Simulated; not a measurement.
# F6BaHg, PBE: a self-consistent calculation at fixed positions

Program: an electronic-structure code (development build), plane waves with its own PAW datasets. The cell is a known structure type with other elements put in, then strained and with its atoms displaced. It was generated, and needn't be a real material.

## Input

Lengths are in Å, energies in eV and positions fractional. Keys for the starting density, mixing and convergence are left out.

```yaml
crystal:
  lattice:
    - [5.056747, 0.011243, -0.104539]
    - [-0.590204, 4.798128, -0.07717]
    - [-0.705721, -0.737931, 5.04676]
  atoms:
    - { symbol: F, position: [0.214998, 0.239155, 0.853772] }
    - { symbol: F, position: [0.834421, 0.299649, 0.289931] }
    - { symbol: F, position: [0.284116, 0.837654, 0.272684] }
    - { symbol: F, position: [0.740796, 0.701018, 0.162261] }
    - { symbol: F, position: [0.688458, 0.165063, 0.726483] }
    - { symbol: F, position: [0.099067, 0.730891, 0.744746] }
    - { symbol: Ba, position: [0.504896, 0.468399, 0.476197] }
    - { symbol: Hg, position: [0.960756, 0.02642, 0.987999] }
kpoints:
  mp_grid: { grid: [4, 4, 4], shift: [0.0, 0.0, 0.0] }
magnetization:
  spin_polarized: false
scf:
  occupations: { method: fermi_dirac }
  lower_state_search: "off"
hamiltonian:
  pseudopotentials: { kind: paw }
  xc: pbe
basis:
  ecutwfc: 420
```

## Result

- Free energy: -24609.8295 eV per cell, -3076.2287 eV per atom (its zero depends on the PAW datasets)
- Energy extrapolated to zero smearing: -24609.7373 eV per cell
- Valence electrons: 72
- k-points at the start of the run: 36
- Spin: not polarised

Electrons near each atom are the smooth valence density's integral over a sphere (radii in Å: F 0.96, Ba 1.40, Hg 1.40). The spheres may overlap, only waves up to 11 Å⁻¹ are summed, and the values aren't ionic charges.

| Atom | Electrons |
|---|---|
| F 1 | 6.73 |
| F 2 | 6.69 |
| F 3 | 6.61 |
| F 4 | 6.61 |
| F 5 | 6.73 |
| F 6 | 6.63 |
| Ba 7 | 7.47 |
| Hg 8 | 18.98 |

Long-wave Fourier components of the smooth valence density, as its integral over the cell times exp(-iG·r), in electrons:

| h k l | d, Å | Re | Im |
|---|---|---|---|
| 0 0 1 | 5.016 | 13.5 | 0.02 |
| 1 0 0 | 4.942 | 15.1 | 5.73 |
| 0 1 0 | 4.736 | 12.1 | -3.81 |
| 1 0 -1 | 3.882 | 12.5 | -2.32 |
| 0 1 -1 | 3.764 | 9.14 | -5.36 |
| 1 -1 0 | 3.698 | 7.66 | -0.22 |
| 1 0 1 | 3.244 | 23.0 | 5.29 |
| 1 1 0 | 3.196 | 20.1 | -0.60 |
| 0 1 1 | 3.193 | 23.3 | 3.40 |
| 1 1 -1 | 3.021 | 18.2 | 0.12 |
| 1 -1 -1 | 2.984 | 16.5 | 4.11 |
| 1 -1 1 | 2.969 | 17.1 | 6.76 |
| 0 0 2 | 2.508 | -9.36 | 4.58 |
| 2 0 0 | 2.471 | -6.46 | 0.46 |

This state isn't known to be the ground state.
